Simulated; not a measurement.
# S8Tl6Ta2, revPBE: a self-consistent calculation at fixed positions

Program: an electronic-structure code (development build), plane waves with its own PAW datasets. The cell is a slab in vacuum. It was generated, and needn't be a real material.

## Input

Lengths are in Å, energies in eV and positions fractional. Keys for the starting density, mixing and convergence are left out.

```yaml
crystal:
  lattice:
    - [6.77783, 0.0, 0.0]
    - [2.389329, 6.173246, 0.0]
    - [0.0, 0.0, 26.3773029]
  atoms:
    - { symbol: S, position: [0.821203, 0.534282, 0.45685461] }
    - { symbol: S, position: [0.323163, 0.031209, 0.66471106] }
    - { symbol: S, position: [0.271792, 0.746244, 0.38473072] }
    - { symbol: S, position: [0.793523, 0.208346, 0.5959719] }
    - { symbol: S, position: [0.458642, 0.217626, 0.4571499] }
    - { symbol: S, position: [0.976257, 0.681888, 0.67412589] }
    - { symbol: S, position: [0.768162, 0.23285, 0.32224675] }
    - { symbol: S, position: [0.277466, 0.729021, 0.5400033] }
    - { symbol: Tl, position: [0.687934, 0.816557, 0.34741018] }
    - { symbol: Tl, position: [0.216624, 0.301416, 0.56444568] }
    - { symbol: Tl, position: [0.157636, 0.312642, 0.35534248] }
    - { symbol: Tl, position: [0.728697, 0.769751, 0.56485924] }
    - { symbol: Tl, position: [0.937324, 0.045223, 0.45100382] }
    - { symbol: Tl, position: [0.495473, 0.531352, 0.67775326] }
    - { symbol: Ta, position: [0.445376, 0.560161, 0.4578595] }
    - { symbol: Ta, position: [0.986424, 0.999584, 0.67116692] }
kpoints:
  mp_grid: { grid: [3, 3, 1], shift: [0.5, 0.0, 0.0] }
magnetization:
  spin_polarized: false
scf:
  occupations: { method: fermi_dirac }
  lower_state_search: "off"
hamiltonian:
  pseudopotentials: { kind: paw }
  xc: revpbe
efield:
  axis: 3
  dipole_correction: true
basis:
  ecutwfc: 420
```

## Result

- Free energy: -95853.4034 eV per cell, -5990.8377 eV per atom (its zero depends on the PAW datasets)
- Energy extrapolated to zero smearing: -95853.2439 eV per cell
- Valence electrons: 152
- k-points at the start of the run: 5
- Spin: not polarised

Electrons near each atom are the smooth valence density's integral over a sphere (radii in Å: S 1.32, Tl 1.40, Ta 1.40). The spheres may overlap, only waves up to 11 Å⁻¹ are summed, and the values aren't ionic charges.

| Atom | Electrons |
|---|---|
| S 1 | 5.22 |
| S 2 | 5.26 |
| S 3 | 5.29 |
| S 4 | 5.19 |
| S 5 | 5.38 |
| S 6 | 5.49 |
| S 7 | 5.00 |
| S 8 | 5.21 |
| Tl 9 | 11.11 |
| Tl 10 | 11.14 |
| Tl 11 | 11.12 |
| Tl 12 | 11.14 |
| Tl 13 | 11.17 |
| Tl 14 | 11.12 |
| Ta 15 | 11.15 |
| Ta 16 | 11.22 |

Long-wave Fourier components of the smooth valence density, as its integral over the cell times exp(-iG·r), in electrons:

| h k l | d, Å | Re | Im |
|---|---|---|---|
| 0 0 1 | 26.377 | -110 | 7.84 |
| 0 0 2 | 13.189 | 24.4 | -2.78 |
| 0 0 3 | 8.792 | 31.1 | -9.65 |
| 0 0 4 | 6.594 | -24.5 | 12.9 |
| 1 0 0 | 6.321 | 2.90 | 1.74 |
| 0 1 0 | 6.173 | -1.28 | 3.19 |
| 1 0 1 | 6.147 | 3.92 | 1.92 |
| 1 0 -1 | 6.147 | -5.55 | -1.82 |
| 0 1 1 | 6.011 | -3.08 | -0.29 |
| 0 1 -1 | 6.011 | 8.61 | -3.79 |
| 1 0 2 | 5.700 | -6.23 | -5.60 |
| 1 0 -2 | 5.700 | -1.15 | -0.13 |
| 0 1 2 | 5.591 | -2.08 | -3.15 |
| 0 1 -2 | 5.591 | -9.82 | 2.91 |

This state isn't known to be the ground state.
